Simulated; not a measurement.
# IrF5Ba, r2SCAN: a self-consistent calculation at fixed positions

Program: an electronic-structure code (development build), plane waves with its own PAW datasets. The cell is a crystal's, with a point defect. It was generated, and needn't be a real material.

## Input

Lengths are in Å, energies in eV and positions fractional. Keys for the starting density, mixing and convergence are left out.

```yaml
crystal:
  lattice:
    - [3.5346, 1.996569, 2.450828]
    - [-3.679136, 2.321411, 2.385302]
    - [0.209053, -4.263997, 2.370592]
  atoms:
    - { symbol: Ir, position: [0.981404, 0.003095, 0.006804] }
    - { symbol: F, position: [0.237512, 0.320101, 0.931276] }
    - { symbol: F, position: [0.945445, 0.243045, 0.330108] }
    - { symbol: F, position: [0.308105, 0.903131, 0.232996] }
    - { symbol: F, position: [0.068095, 0.763678, 0.678531] }
    - { symbol: F, position: [0.66966, 0.062735, 0.766582] }
    - { symbol: Ba, position: [0.48585, 0.496183, 0.484748] }
kpoints:
  mp_grid: { grid: [4, 4, 4], shift: [0.0, 0.5, 0.5] }
magnetization:
  spin_polarized: false
scf:
  occupations: { method: fermi_dirac }
  lower_state_search: "off"
hamiltonian:
  pseudopotentials: { kind: paw }
  xc: r2scan
total_charge: 1
basis:
  ecutwfc: 500
```

## Result

- Free energy: -21970.8016 eV per cell, -3138.6859 eV per atom (its zero depends on the PAW datasets)
- Energy extrapolated to zero smearing: -21970.7210 eV per cell
- Valence electrons: 61
- k-points at the start of the run: 32
- Spin: not polarised

Electrons near each atom are the smooth valence density's integral over a sphere (radii in Å: Ir 1.40, F 0.96, Ba 1.40). The spheres may overlap, only waves up to 11 Å⁻¹ are summed, and the values aren't ionic charges.

| Atom | Electrons |
|---|---|
| Ir 1 | 16.42 |
| F 2 | 6.65 |
| F 3 | 6.82 |
| F 4 | 6.70 |
| F 5 | 6.76 |
| F 6 | 6.72 |
| Ba 7 | 7.25 |

Long-wave Fourier components of the smooth valence density, as its integral over the cell times exp(-iG·r), in electrons:

| h k l | d, Å | Re | Im |
|---|---|---|---|
| 0 1 0 | 4.814 | 16.4 | -5.07 |
| 0 0 1 | 4.748 | 8.20 | 1.75 |
| 1 0 0 | 4.686 | 13.9 | -6.41 |
| 0 1 -1 | 3.823 | 17.7 | -4.47 |
| 1 -1 0 | 3.596 | 7.31 | 5.18 |
| 1 0 -1 | 3.535 | 14.5 | -3.11 |
| 1 0 1 | 3.166 | 4.89 | -4.18 |
| 1 1 0 | 3.162 | 14.3 | 3.24 |
| 0 1 1 | 3.063 | 9.48 | -4.60 |
| 1 -1 1 | 2.981 | 12.7 | 4.60 |
| 1 1 -1 | 2.943 | 19.4 | 6.88 |
| 1 -1 -1 | 2.764 | 8.89 | 1.90 |
| 0 2 0 | 2.407 | 2.33 | 4.93 |
| 1 1 1 | 2.402 | -17.6 | -1.15 |

This state isn't known to be the ground state.
